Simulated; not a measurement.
# BaTiO3, r2SCAN: a self-consistent calculation at fixed positions

Program: an electronic-structure code (development build), plane waves with its own PAW datasets. The cell matches entry 9014273 of the Crystallography Open Database, at 0.992 times its volume per atom.

## Input

Lengths are in Å, energies in eV and positions fractional. Keys for the starting density, mixing and convergence are left out.

```yaml
crystal:
  lattice:
    - [3.97535077, 0.0, 0.0]
    - [0.0, 3.97535077, 0.0]
    - [0.0, 0.0, 4.0152439]
  atoms:
    - { symbol: Ba, position: [0.0, 0.0, 0.0] }
    - { symbol: Ti, position: [0.5, 0.5, 0.265] }
    - { symbol: O, position: [0.5, 0.5, 0.977] }
    - { symbol: O, position: [0.5, 0.0, 0.236] }
    - { symbol: O, position: [0.0, 0.5, 0.236] }
kpoints:
  mp_grid: { grid: [5, 5, 5], shift: [0.0, 0.0, 0.0] }
magnetization:
  spin_polarized: false
scf:
  occupations: { method: gaussian, width: 0.1498 }
  lower_state_search: "off"
hamiltonian:
  pseudopotentials: { kind: paw }
  xc: r2scan
basis:
  ecutwfc: 500
```

## Result

- Free energy: -10165.4562 eV per cell, -2033.0912 eV per atom (its zero depends on the PAW datasets)
- Energy extrapolated to zero smearing: -10165.4562 eV per cell
- Valence electrons: 40
- k-points at the start of the run: 18
- Spin: not polarised

Electrons near each atom are the smooth valence density's integral over a sphere (radii in Å: Ba 1.40, Ti 1.40, O 0.95). The spheres may overlap, only waves up to 11 Å⁻¹ are summed, and the values aren't ionic charges.

| Atom | Electrons |
|---|---|
| Ba 1 | 7.98 |
| Ti 2 | 15.51 |
| O 3 | 7.39 |
| O 4 | 5.93 |
| O 5 | 5.93 |

Long-wave Fourier components of the smooth valence density, as its integral over the cell times exp(-iG·r), in electrons:

| h k l | d, Å | Re | Im |
|---|---|---|---|
| 0 0 1 | 4.015 | 10.5 | -18.5 |
| 0 1 0 | 3.975 | -8.51 | 0.00 |
| 1 0 0 | 3.975 | -8.51 | 0.00 |
| 0 1 1 | 2.825 | -0.40 | 6.49 |
| 0 1 -1 | 2.825 | -0.40 | -6.49 |
| 1 0 1 | 2.825 | -0.40 | 6.49 |
| 1 0 -1 | 2.825 | -0.40 | -6.49 |
| 1 1 0 | 2.811 | 5.60 | 0.00 |
| 1 -1 0 | 2.811 | 5.60 | 0.00 |
| 1 1 1 | 2.303 | 4.15 | 2.06 |
| 1 1 -1 | 2.303 | 4.15 | -2.06 |
| 1 -1 1 | 2.303 | 4.15 | 2.06 |
| 1 -1 -1 | 2.303 | 4.15 | -2.06 |
| 0 0 2 | 2.008 | -6.90 | 0.94 |

This state isn't known to be the ground state.
